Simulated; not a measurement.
# Li3SmBi2, r2SCAN: a self-consistent calculation at fixed positions

Program: an electronic-structure code (development build), plane waves with its own PAW datasets. The cell matches entry 2020124 of the Crystallography Open Database, at 0.981 times its volume per atom.

## Input

Lengths are in Å, energies in eV and positions fractional. Keys for the starting density, mixing and convergence are left out.

```yaml
crystal:
  lattice:
    - [2.30488, 3.992164, 0.0]
    - [-2.30488, 3.992164, 0.0]
    - [0.0, 0.0, 7.314732]
  atoms:
    - { symbol: Li, position: [0.3333, 0.3334, 0.648] }
    - { symbol: Li, position: [0.6667, 0.6666, 0.352] }
    - { symbol: Li, position: [0.0, 0.0, 0.5] }
    - { symbol: Sm, position: [0.0, 0.0, 0.0] }
    - { symbol: Bi, position: [0.3333, 0.3334, 0.24792] }
    - { symbol: Bi, position: [0.6667, 0.6666, 0.75208] }
kpoints:
  mp_grid: { grid: [5, 5, 3], shift: [0.0, 0.0, 0.0] }
magnetization:
  spin_polarized: false
scf:
  occupations: { method: fermi_dirac }
  lower_state_search: standard
hamiltonian:
  pseudopotentials: { kind: paw }
  xc: r2scan
basis:
  ecutwfc: 500
```

## Result

- Free energy: -33695.4892 eV per cell, -5615.9149 eV per atom (its zero depends on the PAW datasets)
- Energy extrapolated to zero smearing: -33695.4034 eV per cell
- Valence electrons: 55
- k-points at the start of the run: 24
- Spin: not polarised

Electrons near each atom are the smooth valence density's integral over a sphere (radii in Å: Li 1.40, Sm 1.40, Bi 1.40). The spheres may overlap, only waves up to 11 Å⁻¹ are summed, and the values aren't ionic charges.

| Atom | Electrons |
|---|---|
| Li 1 | 2.77 |
| Li 2 | 2.77 |
| Li 3 | 2.51 |
| Sm 4 | 13.66 |
| Bi 5 | 13.08 |
| Bi 6 | 13.08 |

Long-wave Fourier components of the smooth valence density, as its integral over the cell times exp(-iG·r), in electrons:

| h k l | d, Å | Re | Im |
|---|---|---|---|
| 0 0 1 | 7.315 | 8.56 | 0.00 |
| 0 1 0 | 3.992 | 0.51 | 0.00 |
| 1 0 0 | 3.992 | 0.51 | 0.00 |
| 1 1 0 | 3.992 | 0.51 | 0.00 |
| 0 0 2 | 3.657 | -8.21 | 0.00 |
| 0 1 1 | 3.504 | -4.25 | 0.00 |
| 0 1 -1 | 3.504 | 22.3 | 0.00 |
| 1 0 1 | 3.504 | -4.28 | 0.00 |
| 1 0 -1 | 3.504 | 22.3 | 0.00 |
| 1 1 1 | 3.504 | 22.3 | 0.00 |
| 1 1 -1 | 3.504 | -4.28 | 0.00 |
| 0 1 2 | 2.697 | 13.7 | 0.00 |
| 0 1 -2 | 2.697 | 20.2 | 0.00 |
| 1 0 2 | 2.697 | 13.7 | 0.00 |

This state isn't known to be the ground state.
